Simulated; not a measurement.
# Rh3Pa, a composed functional: a self-consistent calculation at fixed positions

Program: an electronic-structure code (development build), plane waves with its own PAW datasets. The cell matches entry 1523566 of the Crystallography Open Database, at 0.991 times its volume per atom.

## Input

Lengths are in Å, energies in eV and positions fractional. Keys for the starting density, mixing and convergence are left out.

```yaml
crystal:
  lattice:
    - [4.024576, 0.0, 0.0]
    - [0.0, 4.024576, 0.0]
    - [0.0, 0.0, 4.024576]
  atoms:
    - { symbol: Rh, position: [0.0, 0.5, 0.5] }
    - { symbol: Rh, position: [0.5, 0.0, 0.5] }
    - { symbol: Rh, position: [0.5, 0.5, 0.0] }
    - { symbol: Pa, position: [0.0, 0.0, 0.0] }
kpoints:
  mp_grid: { grid: [5, 5, 5], shift: [0.5, 0.5, 0.5] }
magnetization:
  spin_polarized: false
scf:
  occupations: { method: fermi_dirac, width: 0.0629 }
  lower_state_search: "off"
hamiltonian:
  pseudopotentials: { kind: paw }
  xc: { exchange: r2scan, correlation: pbe }
basis:
  ecutwfc: 500
```

## Result

- Free energy: -32903.2573 eV per cell, -8225.8143 eV per atom (its zero depends on the PAW datasets)
- Energy extrapolated to zero smearing: -32903.2363 eV per cell
- Valence electrons: 64
- k-points at the start of the run: 10
- Spin: not polarised

Electrons near each atom are the smooth valence density's integral over a sphere (radii in Å: Rh 1.40, Pa 1.40). The spheres may overlap, only waves up to 11 Å⁻¹ are summed, and the values aren't ionic charges.

| Atom | Electrons |
|---|---|
| Rh 1 | 16.48 |
| Rh 2 | 16.48 |
| Rh 3 | 16.48 |
| Pa 4 | 9.93 |

Long-wave Fourier components of the smooth valence density, as its integral over the cell times exp(-iG·r), in electrons:

| h k l | d, Å | Re | Im |
|---|---|---|---|
| 0 0 1 | 4.025 | -5.93 | 0.00 |
| 0 1 0 | 4.025 | -5.93 | 0.00 |
| 1 0 0 | 4.025 | -5.93 | 0.00 |
| 0 1 1 | 2.846 | -6.08 | 0.00 |
| 0 1 -1 | 2.846 | -6.08 | 0.00 |
| 1 0 1 | 2.846 | -6.08 | 0.00 |
| 1 0 -1 | 2.846 | -6.08 | 0.00 |
| 1 1 0 | 2.846 | -6.08 | 0.00 |
| 1 -1 0 | 2.846 | -6.08 | 0.00 |
| 1 1 1 | 2.324 | 27.2 | 0.00 |
| 1 1 -1 | 2.324 | 27.2 | 0.00 |
| 1 -1 1 | 2.324 | 27.2 | 0.00 |
| 1 -1 -1 | 2.324 | 27.2 | 0.00 |
| 0 0 2 | 2.012 | 21.8 | 0.00 |

This state isn't known to be the ground state.
